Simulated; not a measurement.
# Bi3In, a composed functional: a self-consistent calculation at fixed positions

Program: an electronic-structure code (development build), plane waves with its own PAW datasets. The cell is a known structure type with other elements put in, then strained and with its atoms displaced. It was generated, and needn't be a real material.

## Input

Lengths are in Å, energies in eV and positions fractional. Keys for the starting density, mixing and convergence are left out.

```yaml
crystal:
  lattice:
    - [1.416027, -4.181922, -0.061823]
    - [1.25429, -2.017412, -3.845974]
    - [8.140387, -0.292696, 0.162061]
  atoms:
    - { symbol: Bi, position: [0.546641, 0.501314, 0.50596] }
    - { symbol: Bi, position: [0.778139, 0.70062, 0.788575] }
    - { symbol: Bi, position: [0.241867, 0.341403, 0.227784] }
    - { symbol: In, position: [0.130544, 0.939284, 0.026645] }
kpoints:
  mp_grid: { grid: [5, 5, 3], shift: [0.5, 0.5, 0.0] }
magnetization:
  spin_polarized: false
scf:
  occupations: { method: methfessel_paxton, width: 0.1103 }
  lower_state_search: "off"
hamiltonian:
  pseudopotentials: { kind: paw }
  xc: { exchange: { slater: 0.54, b88: 0.46 }, correlation: pbe }
basis:
  ecutwfc: 420
```

## Result

- Free energy: -42088.1821 eV per cell, -10522.0455 eV per atom (its zero depends on the PAW datasets)
- Energy extrapolated to zero smearing: -42088.1825 eV per cell
- Valence electrons: 58
- k-points at the start of the run: 38
- Spin: not polarised

Electrons near each atom are the smooth valence density's integral over a sphere (radii in Å: Bi 1.40, In 1.40). The spheres may overlap, only waves up to 11 Å⁻¹ are summed, and the values aren't ionic charges.

| Atom | Electrons |
|---|---|
| Bi 1 | 12.74 |
| Bi 2 | 12.83 |
| Bi 3 | 12.91 |
| In 4 | 11.58 |

Long-wave Fourier components of the smooth valence density, as its integral over the cell times exp(-iG·r), in electrons:

| h k l | d, Å | Re | Im |
|---|---|---|---|
| 0 0 1 | 7.569 | 3.29 | -1.71 |
| 1 1 1 | 3.868 | 0.80 | -2.55 |
| 0 1 0 | 3.826 | -9.71 | 4.52 |
| 0 0 2 | 3.785 | 0.14 | -1.85 |
| 1 0 1 | 3.664 | -4.21 | -8.36 |
| 1 0 0 | 3.637 | -0.92 | -3.83 |
| 1 1 0 | 3.631 | -0.65 | -3.03 |
| 0 1 1 | 3.583 | -0.03 | 4.72 |
| 1 1 2 | 3.284 | 30.2 | -13.9 |
| 0 1 -1 | 3.268 | 29.2 | 3.34 |
| 1 0 2 | 3.039 | -11.8 | -2.86 |
| 1 0 -1 | 2.993 | 29.1 | -6.72 |
| 1 1 -1 | 2.890 | -7.72 | 1.06 |
| 0 1 2 | 2.859 | 0.65 | 0.78 |

This state isn't known to be the ground state.
